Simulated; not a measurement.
# Ni2Na4P4, HSE06: a self-consistent calculation at fixed positions

Program: an electronic-structure code (development build), plane waves with its own PAW datasets. The cell is a known structure type with other elements put in, at an estimated volume. It was generated, and needn't be a real material.

## Input

Lengths are in Å, energies in eV and positions fractional. Keys for the starting density, mixing and convergence are left out.

```yaml
crystal:
  lattice:
    - [3.041269, 0.0, 0.0]
    - [1.520635, -5.467814, 0.0]
    - [0.0, 0.0, -8.929684]
  atoms:
    - { symbol: Ni, position: [0.1219, 0.7562, 0.0] }
    - { symbol: Ni, position: [0.8781, 0.2438, 0.5] }
    - { symbol: Na, position: [0.3944, 0.2112, 0.1526] }
    - { symbol: Na, position: [0.6056, 0.7888, 0.6526] }
    - { symbol: Na, position: [0.1479, 0.7042, 0.3306] }
    - { symbol: Na, position: [0.8521, 0.2958, 0.8306] }
    - { symbol: P, position: [0.4799, 0.0402, 0.4099] }
    - { symbol: P, position: [0.5201, 0.9598, 0.9099] }
    - { symbol: P, position: [0.2795, 0.441, 0.5922] }
    - { symbol: P, position: [0.7205, 0.559, 0.0922] }
kpoints:
  mp_grid: { grid: [4, 2, 1], shift: [0, 0, 0] }
magnetization:
  spin_polarized: false
scf:
  occupations: { method: fermi_dirac }
hamiltonian:
  pseudopotentials: { kind: paw }
  xc: hse06
total_charge: -1
basis:
  ecutwfc: 420
```

## Result

The hybrid ran on the mesh above. Its free energy and density were then corrected to a 6×4×2 mesh, by adding the change that a PBE run showed between the two meshes.

- Free energy: -20634.8794 eV per cell, -2063.4879 eV per atom (its zero depends on the PAW datasets)
- Valence electrons: 93
- k-points at the start of the run: 6
- Spin: not polarised

Electrons near each atom are the smooth valence density's integral over a sphere (radii in Å: Ni 1.38, Na 1.40, P 1.39). The spheres may overlap, only waves up to 11 Å⁻¹ are summed, and the values aren't ionic charges.

| Atom | Electrons |
|---|---|
| Ni 1 | 19.01 |
| Ni 2 | 19.01 |
| Na 3 | 8.75 |
| Na 4 | 8.75 |
| Na 5 | 8.68 |
| Na 6 | 8.68 |
| P 7 | 5.25 |
| P 8 | 5.25 |
| P 9 | 5.27 |
| P 10 | 5.27 |

Long-wave Fourier components of the smooth valence density, as its integral over the cell times exp(-iG·r), in electrons:

| h k l | d, Å | Re | Im |
|---|---|---|---|
| 0 1 0 | 5.468 | 0.86 | 0.00 |
| 0 1 1 | 4.663 | 1.15 | 19.4 |
| 0 1 -1 | 4.663 | -1.15 | 19.4 |
| 0 0 2 | 4.465 | 23.6 | -1.46 |
| 0 1 2 | 3.458 | 2.29 | 1.74 |
| 0 1 -2 | 3.458 | 2.29 | -1.74 |
| 1 0 0 | 2.930 | 12.8 | 0.00 |
| 1 1 0 | 2.930 | 12.8 | 0.00 |
| 1 0 1 | 2.784 | -14.0 | -15.0 |
| 1 0 -1 | 2.784 | 14.0 | -15.0 |
| 1 1 1 | 2.784 | 14.0 | 15.0 |
| 1 1 -1 | 2.784 | -14.0 | 15.0 |
| 0 2 0 | 2.734 | -43.3 | 0.00 |
| 0 1 3 | 2.614 | -3.52 | 48.7 |

This state isn't known to be the ground state.
